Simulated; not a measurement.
# Cu3VI4, PBE: a self-consistent calculation at fixed positions

Program: an electronic-structure code (development build), plane waves with its own PAW datasets. The cell is a known structure type with other elements put in, at an estimated volume. It was generated, and needn't be a real material.

## Input

Lengths are in Å, energies in eV and positions fractional. Keys for the starting density, mixing and convergence are left out.

```yaml
crystal:
  lattice:
    - [6.308361, 0.0, 0.0]
    - [0.0, 6.308361, 0.0]
    - [0.0, 0.0, 6.308361]
  atoms:
    - { symbol: Cu, position: [0.5, 0.0, 0.0] }
    - { symbol: Cu, position: [0.0, 0.5, 0.0] }
    - { symbol: Cu, position: [0.0, 0.0, 0.5] }
    - { symbol: V, position: [0.0, 0.0, 0.0] }
    - { symbol: I, position: [0.2372, 0.2372, 0.2372] }
    - { symbol: I, position: [0.2372, 0.7628, 0.7628] }
    - { symbol: I, position: [0.7628, 0.7628, 0.2372] }
    - { symbol: I, position: [0.7628, 0.2372, 0.7628] }
kpoints:
  mp_grid: { grid: [3, 3, 3], shift: [0.0, 0.0, 0.0] }
magnetization:
  spin_polarized: false
scf:
  occupations: { method: gaussian, width: 0.0251 }
  lower_state_search: "off"
hamiltonian:
  pseudopotentials: { kind: paw }
  xc: pbe
basis:
  ecutwfc: 420
```

## Result

- Free energy: -52837.0612 eV per cell, -6604.6327 eV per atom (its zero depends on the PAW datasets)
- Energy extrapolated to zero smearing: -52837.0592 eV per cell
- Valence electrons: 138
- k-points at the start of the run: 4
- Spin: not polarised

Electrons near each atom are the smooth valence density's integral over a sphere (radii in Å: Cu 1.40, V 1.40, I 1.40). The spheres may overlap, only waves up to 11 Å⁻¹ are summed, and the values aren't ionic charges.

| Atom | Electrons |
|---|---|
| Cu 1 | 18.34 |
| Cu 2 | 18.34 |
| Cu 3 | 18.34 |
| V 4 | 12.37 |
| I 5 | 15.17 |
| I 6 | 15.17 |
| I 7 | 15.17 |
| I 8 | 15.17 |

Long-wave Fourier components of the smooth valence density, as its integral over the cell times exp(-iG·r), in electrons:

| h k l | d, Å | Re | Im |
|---|---|---|---|
| 0 0 1 | 6.308 | 34.0 | 0.00 |
| 0 1 0 | 6.308 | 34.0 | 0.00 |
| 1 0 0 | 6.308 | 34.0 | 0.00 |
| 0 1 1 | 4.461 | -5.87 | 0.00 |
| 0 1 -1 | 4.461 | -5.87 | 0.00 |
| 1 0 1 | 4.461 | -5.87 | 0.00 |
| 1 0 -1 | 4.461 | -5.87 | 0.00 |
| 1 1 0 | 4.461 | -5.87 | 0.00 |
| 1 -1 0 | 4.461 | -5.87 | 0.00 |
| 1 1 1 | 3.642 | -37.6 | 46.2 |
| 1 1 -1 | 3.642 | -37.6 | -46.2 |
| 1 -1 1 | 3.642 | -37.6 | -46.2 |
| 1 -1 -1 | 3.642 | -37.6 | 46.2 |
| 0 0 2 | 3.154 | 11.9 | 0.00 |

This state isn't known to be the ground state.
